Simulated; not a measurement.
# Cl2Au2Si2Pt4Sb4, a composed functional: a self-consistent calculation at fixed positions

Program: an electronic-structure code (development build), plane waves with its own PAW datasets. The cell is a stack of two films. It was generated, and needn't be a real material.

## Input

Lengths are in Å, energies in eV and positions fractional. Keys for the starting density, mixing and convergence are left out.

```yaml
crystal:
  lattice:
    - [4.087734, 0.053172, 0.009927]
    - [2.089913, 3.607839, 0.014701]
    - [0.042402, 0.048028, 17.729448]
  atoms:
    - { symbol: Cl, position: [0.093677, 0.545417, 0.164716] }
    - { symbol: Au, position: [0.448739, 0.856503, 0.046879] }
    - { symbol: Au, position: [0.422062, 0.858619, 0.28303] }
    - { symbol: Cl, position: [0.061211, 0.571185, 0.360464] }
    - { symbol: Si, position: [0.757648, 0.175009, 0.084376] }
    - { symbol: Si, position: [0.751266, 0.188801, 0.239803] }
    - { symbol: Pt, position: [0.693085, 0.148235, 0.599279] }
    - { symbol: Pt, position: [0.736102, 0.138731, 0.870513] }
    - { symbol: Pt, position: [0.756827, 0.142527, 0.449663] }
    - { symbol: Pt, position: [0.6665, 0.16258, 0.72417] }
    - { symbol: Sb, position: [0.08005, 0.462773, 0.671262] }
    - { symbol: Sb, position: [0.070743, 0.501868, 0.950539] }
    - { symbol: Sb, position: [0.3993, 0.805533, 0.525368] }
    - { symbol: Sb, position: [0.396005, 0.775623, 0.795497] }
kpoints:
  mp_grid: { grid: [5, 5, 1], shift: [0.0, 0.5, 0.5] }
magnetization:
  spin_polarized: false
scf:
  occupations: { method: fermi_dirac, width: 0.0159 }
  lower_state_search: "off"
hamiltonian:
  pseudopotentials: { kind: paw }
  xc:
    exchange: { pbe: { weight: 1.0, kappa: 0.654, mu: 0.2606 } }
    correlation: lyp
total_charge: -1
basis:
  ecutwfc: 420
```

## Result

- Free energy: -106114.0411 eV per cell, -7579.5744 eV per atom (its zero depends on the PAW datasets)
- Energy extrapolated to zero smearing: -106114.0374 eV per cell
- Valence electrons: 193
- k-points at the start of the run: 13
- Spin: not polarised

Electrons near each atom are the smooth valence density's integral over a sphere (radii in Å: Cl 1.28, Au 1.40, Si 1.40, Pt 1.40, Sb 1.40). The spheres may overlap, only waves up to 11 Å⁻¹ are summed, and the values aren't ionic charges.

| Atom | Electrons |
|---|---|
| Cl 1 | 6.34 |
| Au 2 | 18.17 |
| Au 3 | 18.05 |
| Cl 4 | 6.30 |
| Si 5 | 3.46 |
| Si 6 | 3.35 |
| Pt 7 | 17.77 |
| Pt 8 | 17.30 |
| Pt 9 | 17.05 |
| Pt 10 | 18.05 |
| Sb 11 | 13.77 |
| Sb 12 | 13.24 |
| Sb 13 | 13.33 |
| Sb 14 | 13.45 |

Long-wave Fourier components of the smooth valence density, as its integral over the cell times exp(-iG·r), in electrons:

| h k l | d, Å | Re | Im |
|---|---|---|---|
| 0 0 1 | 17.729 | -8.52 | 28.4 |
| 0 0 2 | 8.865 | -0.23 | -0.38 |
| 0 0 3 | 5.910 | 8.97 | 2.71 |
| 0 0 4 | 4.432 | 12.5 | -7.69 |
| 1 1 0 | 3.590 | 10.7 | 8.33 |
| 0 1 0 | 3.580 | 25.2 | -1.89 |
| 0 0 5 | 3.546 | -14.9 | -17.3 |
| 1 1 1 | 3.523 | -42.3 | 2.76 |
| 1 1 -1 | 3.513 | 7.62 | -23.2 |
| 0 1 1 | 3.513 | 15.0 | 12.7 |
| 1 0 0 | 3.510 | -26.0 | 14.6 |
| 0 1 -1 | 3.506 | -34.1 | 13.7 |
| 1 0 1 | 3.445 | -15.1 | -12.5 |
| 1 0 -1 | 3.443 | 21.4 | -14.4 |

This state isn't known to be the ground state.
